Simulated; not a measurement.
# Ag2Zn2CoPt2Cr, r2SCAN: a self-consistent calculation at fixed positions

Program: an electronic-structure code (development build), plane waves with its own PAW datasets. The cell is a stack of two films. It was generated, and needn't be a real material.

## Input

Lengths are in Å, energies in eV and positions fractional. Keys for the starting density, mixing and convergence are left out.

```yaml
crystal:
  lattice:
    - [3.520485, 0.014774, -0.016583]
    - [0.017389, 4.00813, 0.027222]
    - [-0.041493, 0.057874, 9.009119]
  atoms:
    - { symbol: Ag, position: [0.920491, 0.618009, 0.121027] }
    - { symbol: Ag, position: [0.960657, 0.164959, 0.377181] }
    - { symbol: Zn, position: [0.458463, 0.138207, 0.128138] }
    - { symbol: Zn, position: [0.438327, 0.629553, 0.374648] }
    - { symbol: Co, position: [0.828173, 0.293276, 0.656252], spin: 3.0 }
    - { symbol: Pt, position: [0.810171, 0.813243, 0.89257] }
    - { symbol: Pt, position: [0.315058, 0.794245, 0.652648] }
    - { symbol: Cr, position: [0.297258, 0.292402, 0.878638], spin: 3.0 }
kpoints:
  mp_grid: { grid: [5, 5, 2], shift: [0.0, 0.5, 0.0] }
magnetization:
  spin_polarized: true
scf:
  occupations: { method: fermi_dirac }
hamiltonian:
  pseudopotentials: { kind: paw }
  xc: r2scan
basis:
  ecutwfc: 500
```

## Result

- Free energy: -55445.0186 eV per cell, -6930.6273 eV per atom (its zero depends on the PAW datasets)
- Energy extrapolated to zero smearing: -55444.9566 eV per cell
- Valence electrons: 129
- k-points at the start of the run: 26
- Spin: collinear
- Total spin moment of the cell: about 1.8 μB

Electrons near each atom are the smooth valence density's integral over a sphere (radii in Å: Ag 1.40, Zn 1.40, Co 1.39, Pt 1.40, Cr 1.40). The spheres may overlap, only waves up to 11 Å⁻¹ are summed, and the values aren't ionic charges. The spin moments are the program's own, from other spheres that don't overlap.

| Atom | Electrons | Spin moment, μB |
|---|---|---|
| Ag 1 | 18.54 | 0.03 |
| Ag 2 | 18.15 | 0.00 |
| Zn 3 | 11.38 | 0.03 |
| Zn 4 | 11.26 | 0.00 |
| Co 5 | 16.36 | -2.08 |
| Pt 6 | 17.33 | 0.06 |
| Pt 7 | 17.00 | -0.12 |
| Cr 8 | 13.33 | 3.25 |

Long-wave Fourier components of the smooth valence density, as its integral over the cell times exp(-iG·r), in electrons:

| h k l | d, Å | Re | Im |
|---|---|---|---|
| 0 0 1 | 9.008 | 4.01 | 5.89 |
| 0 0 2 | 4.504 | -5.97 | -1.53 |
| 0 1 0 | 4.008 | -1.57 | -1.97 |
| 0 1 1 | 3.680 | -3.97 | 11.6 |
| 0 1 -1 | 3.644 | -0.62 | 4.83 |
| 1 0 0 | 3.520 | 11.5 | 6.47 |
| 1 0 -1 | 3.289 | -2.08 | 7.84 |
| 1 0 1 | 3.268 | 1.28 | 1.35 |
| 0 1 2 | 3.014 | 5.45 | 9.73 |
| 0 0 3 | 3.003 | 11.9 | -8.20 |
| 0 1 -2 | 2.974 | -4.05 | -3.17 |
| 1 0 -2 | 2.786 | -3.16 | 0.20 |
| 1 0 2 | 2.761 | 5.24 | 2.15 |
| 1 1 0 | 2.656 | -0.62 | -7.00 |

This state isn't known to be the ground state.
